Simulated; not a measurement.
# RuBi2, RPBE: a self-consistent calculation at fixed positions

Program: an electronic-structure code (development build), plane waves with its own PAW datasets. The cell is a known structure type with other elements put in, then strained and with its atoms displaced. It was generated, and needn't be a real material.

## Input

Lengths are in Å, energies in eV and positions fractional. Keys for the starting density, mixing and convergence are left out.

```yaml
crystal:
  lattice:
    - [4.822709, 0.01232, 0.00421]
    - [0.01232, 4.651523, -0.018696]
    - [0.002773, -0.012316, 3.091794]
  atoms:
    - { symbol: Ru, position: [0.017739, 0.97834, 0.012586] }
    - { symbol: Bi, position: [0.018018, 0.504341, 0.479277] }
    - { symbol: Bi, position: [0.541969, 0.000907, 0.518611] }
kpoints:
  mp_grid: { grid: [4, 4, 6], shift: [0.0, 0.0, 0.0] }
magnetization:
  spin_polarized: false
scf:
  occupations: { method: methfessel_paxton, width: 0.0686 }
  lower_state_search: "off"
hamiltonian:
  pseudopotentials: { kind: paw }
  xc: rpbe
basis:
  ecutwfc: 420
```

## Result

- Free energy: -30708.1398 eV per cell, -10236.0466 eV per atom (its zero depends on the PAW datasets)
- Energy extrapolated to zero smearing: -30708.1398 eV per cell
- Valence electrons: 46
- k-points at the start of the run: 52
- Spin: not polarised

Electrons near each atom are the smooth valence density's integral over a sphere (radii in Å: Ru 1.40, Bi 1.40). The spheres may overlap, only waves up to 11 Å⁻¹ are summed, and the values aren't ionic charges.

| Atom | Electrons |
|---|---|
| Ru 1 | 15.30 |
| Bi 2 | 12.98 |
| Bi 3 | 12.94 |

Long-wave Fourier components of the smooth valence density, as its integral over the cell times exp(-iG·r), in electrons:

| h k l | d, Å | Re | Im |
|---|---|---|---|
| 1 0 0 | 4.823 | 13.3 | 0.23 |
| 0 1 0 | 4.651 | 12.8 | 2.00 |
| 1 1 0 | 3.357 | -6.50 | 3.88 |
| 1 -1 0 | 3.339 | -6.88 | 0.37 |
| 0 0 1 | 3.092 | -6.12 | -0.91 |
| 1 0 1 | 2.605 | 7.78 | -4.16 |
| 1 0 -1 | 2.601 | 8.50 | 0.40 |
| 0 1 -1 | 2.584 | 8.08 | 0.07 |
| 0 1 1 | 2.565 | 8.24 | 1.98 |
| 2 0 0 | 2.411 | 18.5 | -6.00 |
| 0 2 0 | 2.326 | 18.3 | 1.61 |
| 1 1 -1 | 2.279 | 17.8 | -1.52 |
| 1 -1 1 | 2.277 | 17.3 | -4.04 |
| 1 1 1 | 2.269 | 17.5 | -2.46 |

This state isn't known to be the ground state.
